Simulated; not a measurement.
# P2Mo2Eu, LDA: a self-consistent calculation at fixed positions

Program: an electronic-structure code (development build), plane waves with its own PAW datasets. The cell is a known structure type with other elements put in, at an estimated volume. It was generated, and needn't be a real material.

## Input

Lengths are in Å, energies in eV and positions fractional. Keys for the starting density, mixing and convergence are left out.

```yaml
crystal:
  lattice:
    - [0.0, 4.111407, 0.0]
    - [4.111407, 0.0, 0.0]
    - [2.055703, 2.055703, -5.324565]
  atoms:
    - { symbol: P, position: [0.3643, 0.3643, 0.2714] }
    - { symbol: P, position: [0.6357, 0.6357, 0.7286] }
    - { symbol: Mo, position: [0.75, 0.25, 0.5] }
    - { symbol: Mo, position: [0.25, 0.75, 0.5] }
    - { symbol: Eu, position: [0.0, 0.0, 0.0] }
kpoints:
  mp_grid: { grid: [5, 5, 4], shift: [0.0, 0.0, 0.5] }
magnetization:
  spin_polarized: false
scf:
  occupations: { method: methfessel_paxton, width: 0.0218 }
  lower_state_search: "off"
hamiltonian:
  pseudopotentials: { kind: paw }
  xc: lda
basis:
  ecutwfc: 420
```

## Result

- Free energy: -19700.2809 eV per cell, -3940.0562 eV per atom (its zero depends on the PAW datasets)
- Energy extrapolated to zero smearing: -19700.2808 eV per cell
- Valence electrons: 55
- k-points at the start of the run: 30
- Spin: not polarised

Electrons near each atom are the smooth valence density's integral over a sphere (radii in Å: P 1.39, Mo 1.40, Eu 1.40). The spheres may overlap, only waves up to 11 Å⁻¹ are summed, and the values aren't ionic charges.

| Atom | Electrons |
|---|---|
| P 1 | 5.07 |
| P 2 | 5.07 |
| Mo 3 | 13.03 |
| Mo 4 | 13.03 |
| Eu 5 | 14.75 |

Long-wave Fourier components of the smooth valence density, as its integral over the cell times exp(-iG·r), in electrons:

| h k l | d, Å | Re | Im |
|---|---|---|---|
| 0 0 1 | 5.325 | -10.1 | 0.00 |
| 0 1 0 | 3.836 | 8.11 | 0.00 |
| 0 1 1 | 3.836 | 8.11 | 0.00 |
| 1 0 0 | 3.836 | 8.11 | 0.00 |
| 1 0 1 | 3.836 | 8.11 | 0.00 |
| 1 1 1 | 2.907 | -2.30 | 0.00 |
| 1 -1 0 | 2.907 | -2.30 | 0.00 |
| 0 1 2 | 2.687 | 10.9 | 0.00 |
| 0 1 -1 | 2.687 | 10.9 | 0.00 |
| 1 0 2 | 2.687 | 10.9 | 0.00 |
| 1 0 -1 | 2.687 | 10.9 | 0.00 |
| 0 0 2 | 2.662 | 19.4 | 0.00 |
| 1 1 0 | 2.552 | 20.5 | 0.00 |
| 1 1 2 | 2.552 | 20.5 | 0.00 |

This state isn't known to be the ground state.
